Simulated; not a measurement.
# B5Ir3MoW, PBE: a self-consistent calculation at fixed positions

Program: an electronic-structure code (development build), plane waves with its own PAW datasets. The cell is a crystal's, with a point defect. It was generated, and needn't be a real material.

## Input

Lengths are in Å, energies in eV and positions fractional. Keys for the starting density, mixing and convergence are left out.

```yaml
crystal:
  lattice:
    - [0.003408, 3.846445, 0.004998]
    - [0.54882, -1.916363, 4.903103]
    - [6.301257, -1.917649, 0.010534]
  atoms:
    - { symbol: B, position: [0.406018, 0.990803, 0.293274], spin: 0.0 }
    - { symbol: B, position: [0.122693, 0.98974, 0.700761], spin: 0.0 }
    - { symbol: B, position: [0.511656, 0.008318, 0.90776], spin: 0.0 }
    - { symbol: B, position: [0.651173, 0.013106, 0.120219], spin: 0.0 }
    - { symbol: B, position: [0.666841, 0.508543, 0.509134], spin: 0.0 }
    - { symbol: Ir, position: [0.890339, 0.874652, 0.412606], spin: 1.0 }
    - { symbol: Ir, position: [0.564061, 0.110811, 0.590636], spin: 1.0 }
    - { symbol: Ir, position: [0.009877, 0.997575, 0.004145], spin: 1.0 }
    - { symbol: Mo, position: [0.022994, 0.42376, 0.2208], spin: 2.0 }
    - { symbol: W, position: [0.381229, 0.525866, 0.792003], spin: 1.0 }
kpoints:
  mp_grid: { grid: [5, 4, 3], shift: [0.0, 0.0, 0.0] }
magnetization:
  spin_polarized: true
scf:
  occupations: { method: gaussian, width: 0.1664 }
hamiltonian:
  pseudopotentials: { kind: paw }
  xc: pbe
basis:
  ecutwfc: 420
```

## Result

- Free energy: -51917.1224 eV per cell, -5191.7122 eV per atom (its zero depends on the PAW datasets)
- Energy extrapolated to zero smearing: -51917.0707 eV per cell
- Valence electrons: 94
- k-points at the start of the run: 31
- Spin: collinear, with every site's spin moment under 0.01 μB

Electrons near each atom are the smooth valence density's integral over a sphere (radii in Å: B 1.15, Ir 1.40, Mo 1.40, W 1.40). The spheres may overlap, only waves up to 11 Å⁻¹ are summed, and the values aren't ionic charges.

| Atom | Electrons |
|---|---|
| B 1 | 3.65 |
| B 2 | 3.79 |
| B 3 | 4.34 |
| B 4 | 4.73 |
| B 5 | 3.34 |
| Ir 6 | 17.06 |
| Ir 7 | 16.91 |
| Ir 8 | 17.02 |
| Mo 9 | 12.37 |
| W 10 | 12.01 |

Long-wave Fourier components of the smooth valence density, as its integral over the cell times exp(-iG·r), in electrons:

| h k l | d, Å | Re | Im |
|---|---|---|---|
| 0 0 1 | 6.262 | -4.99 | -0.75 |
| 0 1 0 | 4.904 | 20.3 | -2.12 |
| 0 1 1 | 4.093 | -0.34 | -2.16 |
| 0 1 -1 | 3.664 | -5.83 | -0.77 |
| 1 0 0 | 3.486 | 8.31 | 4.90 |
| 1 -1 -1 | 3.477 | 6.48 | 6.15 |
| 1 0 -1 | 3.407 | 4.47 | 10.7 |
| 1 -1 0 | 3.404 | 7.35 | 4.30 |
| 0 0 2 | 3.131 | 5.23 | -0.24 |
| 0 1 2 | 2.787 | 11.0 | 0.43 |
| 1 0 1 | 2.779 | 14.5 | -27.9 |
| 1 -1 -2 | 2.772 | 13.9 | -28.4 |
| 1 -1 1 | 2.664 | 7.10 | 7.69 |
| 1 0 -2 | 2.664 | 4.44 | 3.32 |

This state isn't known to be the ground state.
